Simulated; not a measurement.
# Al2C2Mg, PBEsol: a self-consistent calculation at fixed positions

Program: an electronic-structure code (development build), plane waves with its own PAW datasets. The cell is strained, with displaced atoms. It was generated, and needn't be a real material.

## Input

Lengths are in Å, energies in eV and positions fractional. Keys for the starting density, mixing and convergence are left out.

```yaml
crystal:
  lattice:
    - [3.434702, -0.001613, -0.006812]
    - [-1.718748, 2.988957, -0.015182]
    - [-0.011734, -0.036971, 6.149212]
  atoms:
    - { symbol: Al, position: [0.297739, 0.636813, 0.410655] }
    - { symbol: Al, position: [0.676149, 0.35694, 0.604334] }
    - { symbol: C, position: [0.283594, 0.665979, 0.745528] }
    - { symbol: C, position: [0.669324, 0.351123, 0.261229] }
    - { symbol: Mg, position: [0.026894, 0.990952, 0.97694] }
kpoints:
  mp_grid: { grid: [6, 6, 3], shift: [0.5, 0.0, 0.5] }
magnetization:
  spin_polarized: false
scf:
  occupations: { method: gaussian, width: 0.1081 }
  lower_state_search: "off"
hamiltonian:
  pseudopotentials: { kind: paw }
  xc: pbesol
basis:
  ecutwfc: 420
```

## Result

- Free energy: -3452.3514 eV per cell, -690.4703 eV per atom (its zero depends on the PAW datasets)
- Energy extrapolated to zero smearing: -3452.3514 eV per cell
- Valence electrons: 24
- k-points at the start of the run: 54
- Spin: not polarised

Electrons near each atom are the smooth valence density's integral over a sphere (radii in Å: Al 1.40, C 1.06, Mg 1.40). The spheres may overlap, only waves up to 11 Å⁻¹ are summed, and the values aren't ionic charges.

| Atom | Electrons |
|---|---|
| Al 1 | 2.92 |
| Al 2 | 2.96 |
| C 3 | 3.80 |
| C 4 | 3.67 |
| Mg 5 | 8.91 |

Long-wave Fourier components of the smooth valence density, as its integral over the cell times exp(-iG·r), in electrons:

| h k l | d, Å | Re | Im |
|---|---|---|---|
| 0 0 1 | 6.149 | 5.13 | 1.42 |
| 0 0 2 | 3.074 | 2.22 | 2.27 |
| 0 1 0 | 2.988 | 3.68 | 0.58 |
| 1 -1 0 | 2.979 | 3.55 | -2.20 |
| 1 0 0 | 2.977 | 4.93 | -1.51 |
| 0 1 -1 | 2.700 | 10.5 | -0.68 |
| 1 0 -1 | 2.689 | 2.98 | -2.71 |
| 1 -1 1 | 2.684 | 3.98 | -1.17 |
| 1 -1 -1 | 2.678 | 9.69 | -1.62 |
| 0 1 1 | 2.675 | 3.75 | 1.58 |
| 1 0 1 | 2.669 | 10.6 | 0.33 |
| 0 1 -2 | 2.156 | 6.98 | -1.46 |
| 1 0 -2 | 2.149 | 6.63 | -2.40 |
| 1 -1 2 | 2.142 | 7.86 | 0.67 |

This state isn't known to be the ground state.
